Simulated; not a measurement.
# Cr2O2Br2, a composed functional: a self-consistent calculation at fixed positions

Program: an electronic-structure code (development build), plane waves with its own PAW datasets. The cell is strained, with displaced atoms. It was generated, and needn't be a real material.

## Input

Lengths are in Å, energies in eV and positions fractional. Keys for the starting density, mixing and convergence are left out.

```yaml
crystal:
  lattice:
    - [3.958553, -0.005743, -0.001587]
    - [-0.004805, 3.302982, 0.025515]
    - [-0.003434, 0.065997, 8.495173]
  atoms:
    - { symbol: Cr, position: [0.237586, 0.218813, 0.107353] }
    - { symbol: Cr, position: [0.696421, 0.743161, 0.927722] }
    - { symbol: O, position: [0.231707, 0.721077, 0.950181] }
    - { symbol: O, position: [0.765862, 0.215474, 0.026216] }
    - { symbol: Br, position: [0.246809, 0.720801, 0.321754] }
    - { symbol: Br, position: [0.79081, 0.242532, 0.684986] }
kpoints:
  mp_grid: { grid: [5, 5, 2], shift: [0.5, 0.5, 0.5] }
magnetization:
  spin_polarized: false
scf:
  occupations: { method: fermi_dirac }
  lower_state_search: "off"
hamiltonian:
  pseudopotentials: { kind: paw }
  xc: { exchange: { pbe: 0.63, slater: 0.37 }, correlation: pbe }
basis:
  ecutwfc: 420
```

## Result

- Free energy: -13287.4147 eV per cell, -2214.5691 eV per atom (its zero depends on the PAW datasets)
- Energy extrapolated to zero smearing: -13287.2737 eV per cell
- Valence electrons: 54
- k-points at the start of the run: 25
- Spin: not polarised

Electrons near each atom are the smooth valence density's integral over a sphere (radii in Å: Cr 1.40, O 0.95, Br 1.40). The spheres may overlap, only waves up to 11 Å⁻¹ are summed, and the values aren't ionic charges.

| Atom | Electrons |
|---|---|
| Cr 1 | 13.53 |
| Cr 2 | 14.22 |
| O 3 | 5.65 |
| O 4 | 5.73 |
| Br 5 | 6.10 |
| Br 6 | 5.99 |

Long-wave Fourier components of the smooth valence density, as its integral over the cell times exp(-iG·r), in electrons:

| h k l | d, Å | Re | Im |
|---|---|---|---|
| 0 0 1 | 8.494 | 28.0 | -1.45 |
| 0 0 2 | 4.247 | 12.3 | -0.55 |
| 1 0 0 | 3.958 | -0.50 | -0.79 |
| 1 0 -1 | 3.589 | 13.2 | 2.11 |
| 1 0 1 | 3.587 | -16.8 | -0.12 |
| 0 1 0 | 3.303 | 1.22 | 0.17 |
| 0 1 1 | 3.094 | -5.16 | -0.07 |
| 0 1 -1 | 3.062 | 8.05 | 2.15 |
| 1 0 -2 | 2.897 | 6.46 | 7.11 |
| 1 0 2 | 2.895 | -9.26 | 0.48 |
| 0 0 3 | 2.832 | 9.02 | 1.78 |
| 0 1 2 | 2.627 | -20.9 | 0.06 |
| 0 1 -2 | 2.588 | 21.7 | 5.91 |
| 1 -1 0 | 2.540 | 4.79 | 3.83 |

This state isn't known to be the ground state.
